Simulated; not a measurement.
# HCa, r2SCAN: a self-consistent calculation at fixed positions

Program: an electronic-structure code (development build), plane waves with its own PAW datasets. The system is an isolated atom, molecule or cluster in a periodic box.

## Input

Lengths are in Å, energies in eV and positions fractional. Keys for the starting density, mixing and convergence are left out.

```yaml
crystal:
  lattice:
    - [11.654369, 0.0, 0.0]
    - [0.0, 10.440828, 0.0]
    - [0.0, 0.0, 11.480676]
  atoms:
    - { symbol: H, position: [0.333052, 0.831061, 0.592864] }
    - { symbol: Ca, position: [0.347402, 0.020329, 0.421224] }
kpoints:
  mp_grid: { grid: [1, 1, 1], shift: [0.0, 0.0, 0.0] }
magnetization:
  spin_polarized: false
scf:
  occupations: { method: fermi_dirac }
  lower_state_search: "off"
hamiltonian:
  pseudopotentials: { kind: paw }
  xc: r2scan
basis:
  ecutwfc: 500
```

## Result

- Free energy: -1834.2686 eV per cell, -917.1343 eV per atom (its zero depends on the PAW datasets)
- Energy extrapolated to zero smearing: -1834.1993 eV per cell
- Valence electrons: 11
- k-points at the start of the run: 1
- Spin: not polarised

Electrons near each atom are the smooth valence density's integral over a sphere (radii in Å: H 0.66, Ca 1.40). The spheres may overlap, only waves up to 11 Å⁻¹ are summed, and the values aren't ionic charges.

| Atom | Electrons |
|---|---|
| H 1 | 0.52 |
| Ca 2 | 8.16 |

Long-wave Fourier components of the smooth valence density, as its integral over the cell times exp(-iG·r), in electrons:

| h k l | d, Å | Re | Im |
|---|---|---|---|
| 1 0 0 | 11.654 | -5.88 | -8.58 |
| 0 0 1 | 11.481 | -9.04 | -3.59 |
| 0 1 0 | 10.441 | 9.50 | -0.01 |
| 1 0 1 | 8.179 | 2.12 | 9.11 |
| 1 0 -1 | 8.179 | 7.61 | 5.09 |
| 1 1 0 | 7.777 | -5.10 | -7.35 |
| 1 -1 0 | 7.777 | -5.21 | -7.52 |
| 0 1 1 | 7.724 | -9.07 | -3.64 |
| 0 1 -1 | 7.724 | -6.70 | 3.68 |
| 1 1 1 | 6.439 | 2.02 | 9.09 |
| 1 1 -1 | 6.439 | 6.50 | 3.15 |
| 1 -1 1 | 6.439 | 0.90 | 7.38 |
| 1 -1 -1 | 6.439 | 7.77 | 5.18 |
| 2 0 0 | 5.827 | -3.26 | 8.42 |

This state isn't known to be the ground state.
